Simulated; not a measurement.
# Cu2Bi2Ba2, PBE: a self-consistent calculation at fixed positions

Program: an electronic-structure code (development build), plane waves with its own PAW datasets. The cell matches entry 1527798 of the Crystallography Open Database, at 0.971 times its volume per atom.

## Input

Lengths are in Å, energies in eV and positions fractional. Keys for the starting density, mixing and convergence are left out.

```yaml
crystal:
  lattice:
    - [4.680317, 0.0, 0.0]
    - [-2.340158, 4.053277, 0.0]
    - [0.0, 0.0, 9.346769]
  atoms:
    - { symbol: Cu, position: [0.3333, 0.6667, 0.75] }
    - { symbol: Cu, position: [0.6666, 0.3333, 0.25] }
    - { symbol: Bi, position: [0.3333, 0.6667, 0.25] }
    - { symbol: Bi, position: [0.6666, 0.3333, 0.75] }
    - { symbol: Ba, position: [0.0, 0.0, 0.0] }
    - { symbol: Ba, position: [0.0, 0.0, 0.5] }
kpoints:
  mp_grid: { grid: [5, 5, 2], shift: [0.0, 0.0, 0.0] }
magnetization:
  spin_polarized: false
scf:
  occupations: { method: fermi_dirac }
  lower_state_search: "off"
hamiltonian:
  pseudopotentials: { kind: paw }
  xc: pbe
basis:
  ecutwfc: 420
```

## Result

- Free energy: -49945.7962 eV per cell, -8324.2994 eV per atom (its zero depends on the PAW datasets)
- Energy extrapolated to zero smearing: -49945.7789 eV per cell
- Valence electrons: 88
- k-points at the start of the run: 18
- Spin: not polarised

Electrons near each atom are the smooth valence density's integral over a sphere (radii in Å: Cu 1.40, Bi 1.40, Ba 1.40). The spheres may overlap, only waves up to 11 Å⁻¹ are summed, and the values aren't ionic charges.

| Atom | Electrons |
|---|---|
| Cu 1 | 18.40 |
| Cu 2 | 18.40 |
| Bi 3 | 13.07 |
| Bi 4 | 13.07 |
| Ba 5 | 7.38 |
| Ba 6 | 7.38 |

Long-wave Fourier components of the smooth valence density, as the integral over the cell of the density times exp(-iG·r), in electrons:

| h k l | d, Å | Re | Im |
|---|---|---|---|
| 0 0 2 | 4.673 | -44.2 | 0.00 |
| 0 1 0 | 4.053 | -16.1 | 0.00 |
| 1 -1 0 | 4.053 | -16.1 | -0.01 |
| 1 0 0 | 4.053 | -16.1 | -0.01 |
| 0 1 1 | 3.719 | -10.6 | 0.00 |
| 0 1 -1 | 3.719 | 10.6 | 0.00 |
| 1 0 1 | 3.719 | 10.6 | 0.00 |
| 1 0 -1 | 3.719 | -10.6 | 0.00 |
| 1 -1 1 | 3.719 | -10.6 | 0.00 |
| 1 -1 -1 | 3.719 | 10.6 | 0.00 |
| 0 1 2 | 3.062 | 29.9 | 0.00 |
| 0 1 -2 | 3.062 | 29.9 | 0.00 |
| 1 0 2 | 3.062 | 29.9 | 0.01 |
| 1 0 -2 | 3.062 | 29.9 | 0.01 |

This state isn't known to be the ground state.
